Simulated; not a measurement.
# Li3Bi, r2SCAN: a self-consistent calculation at fixed positions

Program: an electronic-structure code (development build), plane waves with its own PAW datasets. The cell is a known structure type with other elements put in, at an estimated volume. It was generated, and needn't be a real material.

## Input

Lengths are in Å, energies in eV and positions fractional. Keys for the starting density, mixing and convergence are left out.

```yaml
crystal:
  lattice:
    - [0.0, 3.425273, 3.425273]
    - [3.425273, 0.0, 3.425273]
    - [3.425273, 3.425273, 0.0]
  atoms:
    - { symbol: Li, position: [0.25, 0.25, 0.25] }
    - { symbol: Li, position: [0.75, 0.75, 0.75] }
    - { symbol: Li, position: [0.5, 0.5, 0.5] }
    - { symbol: Bi, position: [0.0, 0.0, 0.0] }
kpoints:
  mp_grid: { grid: [5, 5, 5], shift: [0.0, 0.0, 0.0] }
magnetization:
  spin_polarized: false
scf:
  occupations: { method: fermi_dirac }
  lower_state_search: "off"
hamiltonian:
  pseudopotentials: { kind: paw }
  xc: r2scan
basis:
  ecutwfc: 500
```

## Result

- Free energy: -13028.9065 eV per cell, -3257.2266 eV per atom (its zero depends on the PAW datasets)
- Energy extrapolated to zero smearing: -13028.9060 eV per cell
- Valence electrons: 24
- k-points at the start of the run: 10
- Spin: not polarised

Electrons near each atom are the smooth valence density's integral over a sphere (radii in Å: Li 1.40, Bi 1.40). The spheres may overlap, only waves up to 11 Å⁻¹ are summed, and the values aren't ionic charges.

| Atom | Electrons |
|---|---|
| Li 1 | 2.59 |
| Li 2 | 2.59 |
| Li 3 | 2.39 |
| Bi 4 | 12.98 |

Long-wave Fourier components of the smooth valence density, as its integral over the cell times exp(-iG·r), in electrons:

| h k l | d, Å | Re | Im |
|---|---|---|---|
| 0 0 1 | 3.955 | 8.19 | 0.00 |
| 0 1 0 | 3.955 | 8.19 | 0.00 |
| 1 0 0 | 3.955 | 8.19 | 0.00 |
| 1 1 1 | 3.955 | 8.19 | 0.00 |
| 0 1 1 | 3.425 | 7.06 | 0.00 |
| 1 0 1 | 3.425 | 7.06 | 0.00 |
| 1 1 0 | 3.425 | 7.06 | 0.00 |
| 0 1 -1 | 2.422 | 10.8 | 0.00 |
| 1 0 -1 | 2.422 | 10.8 | 0.00 |
| 1 1 2 | 2.422 | 10.8 | 0.00 |
| 1 2 1 | 2.422 | 10.8 | 0.00 |
| 1 -1 0 | 2.422 | 10.8 | 0.00 |
| 2 1 1 | 2.422 | 10.8 | 0.00 |
| 0 1 2 | 2.066 | 3.01 | 0.00 |

This state isn't known to be the ground state.
